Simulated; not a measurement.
# Tm2H2Ge2Co2, PBE: a self-consistent calculation at fixed positions

Program: an electronic-structure code (development build), plane waves with its own PAW datasets. The cell is a known structure type with other elements put in, then strained and with its atoms displaced. It was generated, and needn't be a real material.

## Input

Lengths are in Å, energies in eV and positions fractional. Keys for the starting density, mixing and convergence are left out.

```yaml
crystal:
  lattice:
    - [4.049275, 0.011126, 0.014451]
    - [0.011126, 3.931657, 0.105006]
    - [0.027668, 0.201045, 7.363673]
  atoms:
    - { symbol: Tm, position: [0.272232, 0.236997, 0.667185] }
    - { symbol: Tm, position: [0.744231, 0.752963, 0.328621] }
    - { symbol: H, position: [0.257035, 0.709837, 0.51246] }
    - { symbol: H, position: [0.73668, 0.255892, 0.515041] }
    - { symbol: Ge, position: [0.255694, 0.229975, 0.178192] }
    - { symbol: Ge, position: [0.762592, 0.763069, 0.83714] }
    - { symbol: Co, position: [0.790146, 0.235113, 0.998936] }
    - { symbol: Co, position: [0.264762, 0.765025, 0.987784] }
kpoints:
  mp_grid: { grid: [5, 5, 3], shift: [0.5, 0.5, 0.5] }
magnetization:
  spin_polarized: false
scf:
  occupations: { method: fermi_dirac }
  lower_state_search: "off"
hamiltonian:
  pseudopotentials: { kind: paw }
  xc: pbe
basis:
  ecutwfc: 420
```

## Result

- Free energy: -44701.0438 eV per cell, -5587.6305 eV per atom (its zero depends on the PAW datasets)
- Energy extrapolated to zero smearing: -44700.6410 eV per cell
- Valence electrons: 110
- k-points at the start of the run: 38
- Spin: not polarised

Electrons near each atom are the smooth valence density's integral over a sphere (radii in Å: Tm 1.40, H 0.66, Ge 1.40, Co 1.39). The spheres may overlap, only waves up to 11 Å⁻¹ are summed, and the values aren't ionic charges.

| Atom | Electrons |
|---|---|
| Tm 1 | 20.89 |
| Tm 2 | 20.84 |
| H 3 | 0.66 |
| H 4 | 0.66 |
| Ge 5 | 13.22 |
| Ge 6 | 13.37 |
| Co 7 | 16.92 |
| Co 8 | 16.87 |

Long-wave Fourier components of the smooth valence density, as its integral over the cell times exp(-iG·r), in electrons:

| h k l | d, Å | Re | Im |
|---|---|---|---|
| 0 0 1 | 7.356 | 22.1 | 0.64 |
| 1 0 0 | 4.049 | -0.59 | -0.27 |
| 0 1 0 | 3.927 | 6.54 | 0.07 |
| 0 0 2 | 3.678 | -1.02 | 2.65 |
| 1 0 1 | 3.558 | 16.4 | 0.33 |
| 0 1 1 | 3.545 | 13.6 | 1.84 |
| 1 0 -1 | 3.537 | -8.31 | 1.43 |
| 0 1 -1 | 3.389 | -7.45 | 0.69 |
| 1 1 0 | 2.827 | -23.4 | -2.77 |
| 1 -1 0 | 2.812 | 23.4 | 0.28 |
| 0 1 2 | 2.760 | -42.2 | -0.22 |
| 1 0 2 | 2.732 | -35.7 | 2.68 |
| 1 0 -2 | 2.713 | 41.5 | -1.55 |
| 1 1 1 | 2.678 | 24.9 | -2.38 |

This state isn't known to be the ground state.
